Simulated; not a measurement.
# La2Cu2Si2, a composed functional: a self-consistent calculation at fixed positions

Program: an electronic-structure code (development build), plane waves with its own PAW datasets. The cell is strained, with displaced atoms. It was generated, and needn't be a real material.

## Input

Lengths are in Å, energies in eV and positions fractional. Keys for the starting density, mixing and convergence are left out.

```yaml
crystal:
  lattice:
    - [4.301827, 0.005704, -0.002104]
    - [-2.145974, 3.693287, 0.0091]
    - [-0.004022, 0.017768, 8.145786]
  atoms:
    - { symbol: La, position: [0.999366, 0.987879, 0.002566] }
    - { symbol: La, position: [0.011582, 0.007222, 0.496443] }
    - { symbol: Cu, position: [0.333741, 0.667946, 0.250218], spin: 1.0 }
    - { symbol: Cu, position: [0.670698, 0.331065, 0.753456], spin: 1.0 }
    - { symbol: Si, position: [0.325205, 0.662307, 0.755444] }
    - { symbol: Si, position: [0.6632, 0.329092, 0.254368] }
kpoints:
  mp_grid: { grid: [5, 5, 3], shift: [0.5, 0.0, 0.0] }
magnetization:
  spin_polarized: true
scf:
  occupations: { method: fermi_dirac, width: 0.0286 }
hamiltonian:
  pseudopotentials: { kind: paw }
  xc: { exchange: rpw86, correlation: lda }
basis:
  ecutwfc: 420
```

## Result

- Free energy: -27441.6800 eV per cell, -4573.6133 eV per atom (its zero depends on the PAW datasets)
- Energy extrapolated to zero smearing: -27441.6787 eV per cell
- Valence electrons: 68
- k-points at the start of the run: 38
- Spin: collinear, with every site's spin moment under 0.01 μB

Electrons near each atom are the smooth valence density's integral over a sphere (radii in Å: La 1.40, Cu 1.40, Si 1.40). The spheres may overlap, only waves up to 11 Å⁻¹ are summed, and the values aren't ionic charges.

| Atom | Electrons |
|---|---|
| La 1 | 8.25 |
| La 2 | 8.24 |
| Cu 3 | 18.72 |
| Cu 4 | 18.71 |
| Si 5 | 3.49 |
| Si 6 | 3.52 |

Long-wave Fourier components of the smooth valence density, as the integral over the cell of the density times exp(-iG·r), in electrons:

| h k l | d, Å | Re | Im |
|---|---|---|---|
| 0 0 1 | 8.146 | 0.40 | -0.36 |
| 0 0 2 | 4.073 | -24.8 | 1.12 |
| 1 0 0 | 3.722 | -6.50 | -0.24 |
| 1 -1 0 | 3.714 | -7.55 | -0.30 |
| 0 1 0 | 3.696 | -6.61 | 0.06 |
| 1 0 1 | 3.387 | -24.1 | 0.88 |
| 1 0 -1 | 3.384 | 23.8 | 0.29 |
| 1 -1 -1 | 3.383 | -23.7 | 0.24 |
| 1 -1 1 | 3.375 | 23.3 | -1.08 |
| 0 1 1 | 3.371 | 23.8 | 0.20 |
| 0 1 -1 | 3.360 | -24.1 | 0.55 |
| 1 0 2 | 2.749 | 20.9 | -0.71 |
| 1 -1 -2 | 2.748 | 21.8 | -0.21 |
| 1 0 -2 | 2.746 | 21.9 | -0.05 |

This state isn't known to be the ground state.
